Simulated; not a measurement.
# SrO6GeTe, a composed functional: a self-consistent calculation at fixed positions

Program: an electronic-structure code (development build), plane waves with its own PAW datasets. The cell is strained, with displaced atoms. It was generated, and needn't be a real material.

## Input

Lengths are in Å, energies in eV and positions fractional. Keys for the starting density, mixing and convergence are left out.

```yaml
crystal:
  lattice:
    - [2.491525, 4.305073, -0.077681]
    - [-2.518309, 4.320537, 0.013818]
    - [-0.097609, -0.039333, 5.42063]
  atoms:
    - { symbol: Sr, position: [0.988659, 0.968159, 0.014466] }
    - { symbol: O, position: [0.448536, 0.616254, 0.338879] }
    - { symbol: O, position: [0.020594, 0.398864, 0.289162] }
    - { symbol: O, position: [0.64784, 0.984064, 0.276018] }
    - { symbol: O, position: [0.988202, 0.608861, 0.672626] }
    - { symbol: O, position: [0.615635, 0.403623, 0.704952] }
    - { symbol: O, position: [0.385075, 0.981384, 0.697545] }
    - { symbol: Ge, position: [0.675316, 0.701388, 0.490291] }
    - { symbol: Te, position: [0.357626, 0.307031, 0.471696] }
kpoints:
  mp_grid: { grid: [4, 4, 4], shift: [0.0, 0.0, 0.5] }
magnetization:
  spin_polarized: false
scf:
  occupations: { method: cold, width: 0.0633 }
  lower_state_search: "off"
hamiltonian:
  pseudopotentials: { kind: paw }
  xc: { exchange: { pbe: 0.16, b88: 0.84 }, correlation: lyp }
basis:
  ecutwfc: 420
```

## Result

- Free energy: -18263.2586 eV per cell, -2029.2510 eV per atom (its zero depends on the PAW datasets)
- Energy extrapolated to zero smearing: -18263.2586 eV per cell
- Valence electrons: 76
- k-points at the start of the run: 32
- Spin: not polarised

Electrons near each atom are the smooth valence density's integral over a sphere (radii in Å: Sr 1.40, O 0.95, Ge 1.40, Te 1.40). The spheres may overlap, only waves up to 11 Å⁻¹ are summed, and the values aren't ionic charges.

| Atom | Electrons |
|---|---|
| Sr 1 | 8.08 |
| O 2 | 6.03 |
| O 3 | 5.90 |
| O 4 | 5.92 |
| O 5 | 5.90 |
| O 6 | 5.73 |
| O 7 | 5.76 |
| Ge 8 | 16.15 |
| Te 9 | 15.42 |

Long-wave Fourier components of the smooth valence density, as the integral over the cell of the density times exp(-iG·r), in electrons:

| h k l | d, Å | Re | Im |
|---|---|---|---|
| 0 0 1 | 5.418 | -28.3 | -3.57 |
| 0 1 0 | 4.343 | -7.26 | 2.91 |
| 1 0 0 | 4.318 | -11.4 | 3.64 |
| 1 1 0 | 4.312 | -13.5 | 1.58 |
| 1 0 -1 | 3.442 | 17.1 | -0.95 |
| 0 1 1 | 3.429 | 14.0 | -1.44 |
| 1 1 -1 | 3.399 | 15.8 | -1.47 |
| 1 1 1 | 3.350 | 20.2 | 3.48 |
| 0 1 -1 | 3.349 | 16.0 | -1.11 |
| 1 0 1 | 3.315 | 18.0 | -0.25 |
| 0 0 2 | 2.709 | 1.99 | 2.06 |
| 1 -1 0 | 2.504 | 11.3 | -0.68 |
| 1 2 0 | 2.500 | 10.8 | 0.04 |
| 2 1 0 | 2.486 | 4.78 | 1.27 |

This state isn't known to be the ground state.
